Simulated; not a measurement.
# Ru3B2Th, r2SCAN with spin-orbit coupling: a self-consistent calculation at fixed positions

Program: an electronic-structure code (development build), plane waves with its own PAW datasets. The cell is strained, with displaced atoms. It was generated, and needn't be a real material.

## Input

Lengths are in Å, energies in eV and positions fractional. Keys for the starting density, mixing and convergence are left out.

```yaml
crystal:
  lattice:
    - [5.612903, 0.005767, 0.005849]
    - [-2.801457, 4.87716, -0.018976]
    - [0.003248, -0.010293, 3.096058]
  atoms:
    - { symbol: Ru, position: [0.479001, 0.018549, 0.50029], spin: 2, spin_axis: [-0.68645, -0.41181, -0.59933] }
    - { symbol: Ru, position: [0.49962, 0.512856, 0.512607], spin: 2, spin_axis: [-0.68645, -0.41181, -0.59933] }
    - { symbol: Ru, position: [0.012908, 0.531299, 0.552055], spin: 2, spin_axis: [-0.68645, -0.41181, -0.59933] }
    - { symbol: B, position: [0.353357, 0.700828, 0.082781] }
    - { symbol: B, position: [0.647504, 0.337565, 0.959326] }
    - { symbol: Th, position: [0.027696, 0.032808, 0.007182] }
kpoints:
  mp_grid: { grid: [4, 4, 6], shift: [0.5, 0.0, 0.5] }
magnetization:
  noncollinear: true
  spin_orbit: true
scf:
  occupations: { method: fermi_dirac }
hamiltonian:
  pseudopotentials: { kind: paw_fr }
  xc: r2scan
basis:
  ecutwfc: 500
```

## Result

- Free energy: -31181.6362 eV per cell, -5196.9394 eV per atom (its zero depends on the PAW datasets)
- Energy extrapolated to zero smearing: -31181.5719 eV per cell
- Valence electrons: 66
- k-points at the start of the run: 96
- Spin: spinor wavefunctions, with every site's spin moment under 0.01 μB

Electrons near each atom are the smooth valence density's integral over a sphere (radii in Å: Ru 1.40, B 1.15, Th 1.40). The spheres may overlap, only waves up to 11 Å⁻¹ are summed, and the values aren't ionic charges.

| Atom | Electrons |
|---|---|
| Ru 1 | 15.60 |
| Ru 2 | 15.50 |
| Ru 3 | 15.36 |
| B 4 | 3.10 |
| B 5 | 3.05 |
| Th 6 | 8.64 |

Long-wave Fourier components of the smooth valence density, as its integral over the cell times exp(-iG·r), in electrons:

| h k l | d, Å | Re | Im |
|---|---|---|---|
| 0 1 0 | 4.880 | -7.35 | 0.76 |
| 1 0 0 | 4.870 | -8.26 | -4.16 |
| 1 -1 0 | 4.861 | -7.20 | -3.67 |
| 0 0 1 | 3.096 | -22.6 | 3.47 |
| 1 1 0 | 2.817 | -3.52 | 0.12 |
| 1 -2 0 | 2.812 | -3.39 | -0.63 |
| 2 -1 0 | 2.806 | -4.22 | 2.04 |
| 0 1 -1 | 2.622 | 9.48 | 1.61 |
| 1 -1 1 | 2.618 | 10.5 | 0.24 |
| 1 0 -1 | 2.615 | 10.8 | -0.68 |
| 1 0 1 | 2.611 | 9.79 | 3.48 |
| 0 1 1 | 2.607 | 9.77 | -5.21 |
| 1 -1 -1 | 2.605 | 8.45 | 4.09 |
| 0 2 0 | 2.440 | 23.1 | -6.57 |

This state isn't known to be the ground state.
